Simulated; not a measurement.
# Sb2Te2Se, a composed functional: a self-consistent calculation at fixed positions

Program: an electronic-structure code (development build), plane waves with its own PAW datasets. The cell is strained, with displaced atoms. It was generated, and needn't be a real material.

## Input

Lengths are in Å, energies in eV and positions fractional. Keys for the starting density, mixing and convergence are left out.

```yaml
crystal:
  lattice:
    - [2.145137, 3.629313, 0.001152]
    - [-2.044146, 3.571005, 0.019512]
    - [-0.077411, -2.371679, 9.502571]
  atoms:
    - { symbol: Sb, position: [0.387534, 0.365031, 0.170774] }
    - { symbol: Sb, position: [0.603736, 0.622564, 0.825323] }
    - { symbol: Te, position: [0.791986, 0.772735, 0.356526] }
    - { symbol: Te, position: [0.191312, 0.207144, 0.640507] }
    - { symbol: Se, position: [0.981237, 0.003624, 0.988472] }
kpoints:
  mp_grid: { grid: [5, 5, 2], shift: [0.0, 0.0, 0.0] }
magnetization:
  spin_polarized: false
scf:
  occupations: { method: fermi_dirac, width: 0.0885 }
  lower_state_search: "off"
hamiltonian:
  pseudopotentials: { kind: paw }
  xc: { exchange: { pbe: 0.61, rpw86: 0.39 }, correlation: pbe }
basis:
  ecutwfc: 420
```

## Result

- Free energy: -32490.9967 eV per cell, -6498.1993 eV per atom (its zero depends on the PAW datasets)
- Energy extrapolated to zero smearing: -32490.9908 eV per cell
- Valence electrons: 78
- k-points at the start of the run: 26
- Spin: not polarised

Electrons near each atom are the smooth valence density's integral over a sphere (radii in Å: Sb 1.40, Te 1.40, Se 1.40). The spheres may overlap, only waves up to 11 Å⁻¹ are summed, and the values aren't ionic charges.

| Atom | Electrons |
|---|---|
| Sb 1 | 12.95 |
| Sb 2 | 12.98 |
| Te 3 | 14.06 |
| Te 4 | 14.07 |
| Se 5 | 15.05 |

Long-wave Fourier components of the smooth valence density, as the integral over the cell of the density times exp(-iG·r), in electrons:

| h k l | d, Å | Re | Im |
|---|---|---|---|
| 0 0 1 | 9.509 | 9.47 | 1.10 |
| 0 0 2 | 4.755 | -5.20 | 1.50 |
| 1 0 0 | 3.633 | 3.02 | 1.33 |
| 1 1 -1 | 3.568 | -1.51 | -0.28 |
| 1 0 -1 | 3.554 | -4.18 | -0.25 |
| 0 1 0 | 3.554 | 2.56 | -0.54 |
| 1 1 0 | 3.495 | -4.70 | -0.88 |
| 0 1 -1 | 3.460 | -0.69 | -1.95 |
| 1 0 1 | 3.253 | 4.94 | 2.16 |
| 0 1 1 | 3.211 | 6.04 | 0.57 |
| 1 1 -2 | 3.205 | 8.45 | 0.05 |
| 0 0 3 | 3.170 | 10.3 | 2.26 |
| 1 0 -2 | 3.090 | 45.0 | 0.33 |
| 1 1 1 | 3.052 | 44.9 | 5.35 |

This state isn't known to be the ground state.
